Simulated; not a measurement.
# In2F6, r2SCAN: a self-consistent calculation at fixed positions

Program: an electronic-structure code (development build), plane waves with its own PAW datasets. The cell matches entry 1535574 of the Crystallography Open Database, at 1.009 times its volume per atom.

## Input

Lengths are in Å, energies in eV and positions fractional. Keys for the starting density, mixing and convergence are left out.

```yaml
crystal:
  lattice:
    - [2.71348006, 1.56662936, 4.80725771]
    - [-2.71348006, 1.56662936, 4.80725771]
    - [0.0, -3.13325873, 4.80725771]
  atoms:
    - { symbol: In, position: [0.0, 0.0, 0.0] }
    - { symbol: In, position: [0.5, 0.5, 0.5] }
    - { symbol: F, position: [0.8584, 0.6416, 0.25] }
    - { symbol: F, position: [0.25, 0.8584, 0.6416] }
    - { symbol: F, position: [0.6416, 0.25, 0.8584] }
    - { symbol: F, position: [0.1416, 0.3584, 0.75] }
    - { symbol: F, position: [0.75, 0.1416, 0.3584] }
    - { symbol: F, position: [0.3584, 0.75, 0.1416] }
kpoints:
  mp_grid: { grid: [4, 4, 4], shift: [0.0, 0.0, 0.0] }
magnetization:
  spin_polarized: false
scf:
  occupations: { method: cold, width: 0.1868 }
  lower_state_search: "off"
hamiltonian:
  pseudopotentials: { kind: paw }
  xc: r2scan
basis:
  ecutwfc: 500
```

## Result

- Free energy: -16087.1731 eV per cell, -2010.8966 eV per atom (its zero depends on the PAW datasets)
- Energy extrapolated to zero smearing: -16087.1731 eV per cell
- Valence electrons: 68
- k-points at the start of the run: 13
- Spin: not polarised

Electrons near each atom are the smooth valence density's integral over a sphere (radii in Å: In 1.40, F 0.96). The spheres may overlap, only waves up to 11 Å⁻¹ are summed, and the values aren't ionic charges.

| Atom | Electrons |
|---|---|
| In 1 | 11.67 |
| In 2 | 11.67 |
| F 3 | 6.77 |
| F 4 | 6.77 |
| F 5 | 6.77 |
| F 6 | 6.77 |
| F 7 | 6.77 |
| F 8 | 6.77 |

Long-wave Fourier components of the smooth valence density, as its integral over the cell times exp(-iG·r), in electrons:

| h k l | d, Å | Re | Im |
|---|---|---|---|
| 0 1 1 | 3.937 | 24.6 | 0.00 |
| 1 1 0 | 3.937 | 24.6 | 0.00 |
| 1 0 1 | 3.937 | 24.6 | 0.00 |
| 1 1 2 | 2.861 | 8.40 | 0.00 |
| 1 2 1 | 2.861 | 8.40 | 0.00 |
| 2 1 1 | 2.861 | 8.40 | 0.00 |
| 0 1 -1 | 2.713 | -0.22 | 0.00 |
| 1 0 -1 | 2.713 | -0.22 | 0.00 |
| 1 -1 0 | 2.713 | -0.22 | 0.00 |
| 2 2 2 | 2.404 | -16.3 | 0.00 |
| 0 1 2 | 2.363 | 21.1 | 0.00 |
| 0 2 1 | 2.363 | -21.1 | 0.00 |
| 1 0 2 | 2.363 | -21.1 | 0.00 |
| 1 2 0 | 2.363 | 21.1 | 0.00 |

This state isn't known to be the ground state.
